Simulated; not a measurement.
# Ge2Ag2La2, r2SCAN: a self-consistent calculation at fixed positions

Program: an electronic-structure code (development build), plane waves with its own PAW datasets. The cell is a slab in vacuum. It was generated, and needn't be a real material.

## Input

Lengths are in Å, energies in eV and positions fractional. Keys for the starting density, mixing and convergence are left out.

```yaml
crystal:
  lattice:
    - [4.505467, 0.0, 0.0]
    - [2.436037, 3.826481, 0.0]
    - [0.0, 0.0, 18.786767]
  atoms:
    - { symbol: Ge, position: [0.350895, 0.294487, 0.134879] }
    - { symbol: Ge, position: [0.724296, 0.660409, 0.347443] }
    - { symbol: Ag, position: [0.396946, 0.307436, 0.356788] }
    - { symbol: Ag, position: [0.686654, 0.660918, 0.162831] }
    - { symbol: La, position: [0.018156, 0.012065, 0.046893] }
    - { symbol: La, position: [0.019998, 0.023479, 0.262444] }
kpoints:
  mp_grid: { grid: [5, 5, 1], shift: [0.5, 0.5, 0.0] }
magnetization:
  spin_polarized: false
scf:
  occupations: { method: fermi_dirac }
  lower_state_search: "off"
hamiltonian:
  pseudopotentials: { kind: paw }
  xc: r2scan
basis:
  ecutwfc: 500
```

## Result

- Free energy: -36344.2235 eV per cell, -6057.3706 eV per atom (its zero depends on the PAW datasets)
- Energy extrapolated to zero smearing: -36344.1579 eV per cell
- Valence electrons: 88
- k-points at the start of the run: 13
- Spin: not polarised

Electrons near each atom are the smooth valence density's integral over a sphere (radii in Å: Ge 1.40, Ag 1.40, La 1.40). The spheres may overlap, only waves up to 11 Å⁻¹ are summed, and the values aren't ionic charges.

| Atom | Electrons |
|---|---|
| Ge 1 | 13.13 |
| Ge 2 | 13.05 |
| Ag 3 | 18.23 |
| Ag 4 | 18.26 |
| La 5 | 8.16 |
| La 6 | 8.25 |

Long-wave Fourier components of the smooth valence density, as the integral over the cell of the density times exp(-iG·r), in electrons:

| h k l | d, Å | Re | Im |
|---|---|---|---|
| 0 0 1 | 18.787 | 8.59 | -66.2 |
| 0 0 2 | 9.393 | -20.2 | -3.11 |
| 0 0 3 | 6.262 | 7.27 | -17.5 |
| 0 0 4 | 4.697 | -35.0 | -7.53 |
| 1 1 0 | 3.963 | -16.7 | 0.86 |
| 1 1 1 | 3.878 | 2.64 | 9.37 |
| 1 1 -1 | 3.878 | 3.75 | -21.1 |
| 0 1 0 | 3.826 | -10.7 | -3.86 |
| 1 0 0 | 3.801 | -14.5 | 5.30 |
| 0 0 5 | 3.757 | 0.95 | 37.2 |
| 0 1 1 | 3.749 | 3.77 | 12.7 |
| 0 1 -1 | 3.749 | 6.53 | -8.39 |
| 1 0 1 | 3.725 | 11.5 | 12.9 |
| 1 0 -1 | 3.725 | -0.39 | -13.3 |

This state isn't known to be the ground state.
